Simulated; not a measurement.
# Zn2Sb8, a composed functional: a self-consistent calculation at fixed positions

Program: an electronic-structure code (development build), plane waves with its own PAW datasets. The cell is a known structure type with other elements put in, at an estimated volume. It was generated, and needn't be a real material.

## Input

Lengths are in Å, energies in eV and positions fractional. Keys for the starting density, mixing and convergence are left out.

```yaml
crystal:
  lattice:
    - [5.870317, 0.0, 0.0]
    - [0.0, 5.781204, 0.0]
    - [1.403875, 0.0, 8.416286]
  atoms:
    - { symbol: Zn, position: [0.0, 0.0, 0.0] }
    - { symbol: Zn, position: [0.0, 0.5, 0.5] }
    - { symbol: Sb, position: [0.259, 0.295, 0.75] }
    - { symbol: Sb, position: [0.741, 0.795, 0.75] }
    - { symbol: Sb, position: [0.741, 0.705, 0.25] }
    - { symbol: Sb, position: [0.259, 0.205, 0.25] }
    - { symbol: Sb, position: [0.398, 0.897, 0.403] }
    - { symbol: Sb, position: [0.602, 0.397, 0.097] }
    - { symbol: Sb, position: [0.602, 0.103, 0.597] }
    - { symbol: Sb, position: [0.398, 0.603, 0.903] }
kpoints:
  mp_grid: { grid: [2, 2, 2], shift: [0, 0, 0] }
magnetization:
  spin_polarized: false
scf:
  occupations: { method: fermi_dirac, width: 0.0207 }
hamiltonian:
  pseudopotentials: { kind: paw }
  xc:
    exchange: pbe
    correlation: pbe
    exx: [{ coeff: 0.28, omega: 0.825 }, { coeff: 0.068 }]
basis:
  ecutwfc: 420
```

## Result

The hybrid ran on the mesh above. Its free energy and density were then corrected to a 3×3×2 mesh, by adding the change that a PBE run showed between the two meshes.

- Free energy: -58539.6723 eV per cell, -5853.9672 eV per atom (its zero depends on the PAW datasets)
- Valence electrons: 144
- k-points at the start of the run: 8
- Spin: not polarised

Electrons near each atom are the smooth valence density's integral over a sphere (radii in Å: Zn 1.40, Sb 1.40). The spheres may overlap, only waves up to 11 Å⁻¹ are summed, and the values aren't ionic charges.

| Atom | Electrons |
|---|---|
| Zn 1 | 10.86 |
| Zn 2 | 10.86 |
| Sb 3 | 13.44 |
| Sb 4 | 13.44 |
| Sb 5 | 13.44 |
| Sb 6 | 13.44 |
| Sb 7 | 13.58 |
| Sb 8 | 13.58 |
| Sb 9 | 13.58 |
| Sb 10 | 13.58 |

Long-wave Fourier components of the smooth valence density, as its integral over the cell times exp(-iG·r), in electrons:

| h k l | d, Å | Re | Im |
|---|---|---|---|
| 1 0 0 | 5.790 | -22.0 | 0.00 |
| 0 1 1 | 4.765 | -10.4 | 0.00 |
| 0 1 -1 | 4.765 | -10.4 | 0.00 |
| 0 0 2 | 4.208 | -9.66 | 0.00 |
| 1 1 0 | 4.091 | -26.3 | 0.00 |
| 1 -1 0 | 4.091 | 26.3 | 0.00 |
| 1 1 1 | 3.860 | 17.8 | 0.00 |
| 1 -1 1 | 3.860 | 17.8 | 0.00 |
| 1 0 2 | 3.707 | 32.7 | 0.00 |
| 1 1 -1 | 3.522 | 61.3 | 0.00 |
| 1 -1 -1 | 3.522 | 61.3 | 0.00 |
| 0 1 2 | 3.402 | -22.1 | 0.00 |
| 0 1 -2 | 3.402 | 22.1 | 0.00 |
| 1 0 -2 | 3.165 | -11.8 | 0.00 |

This state isn't known to be the ground state.
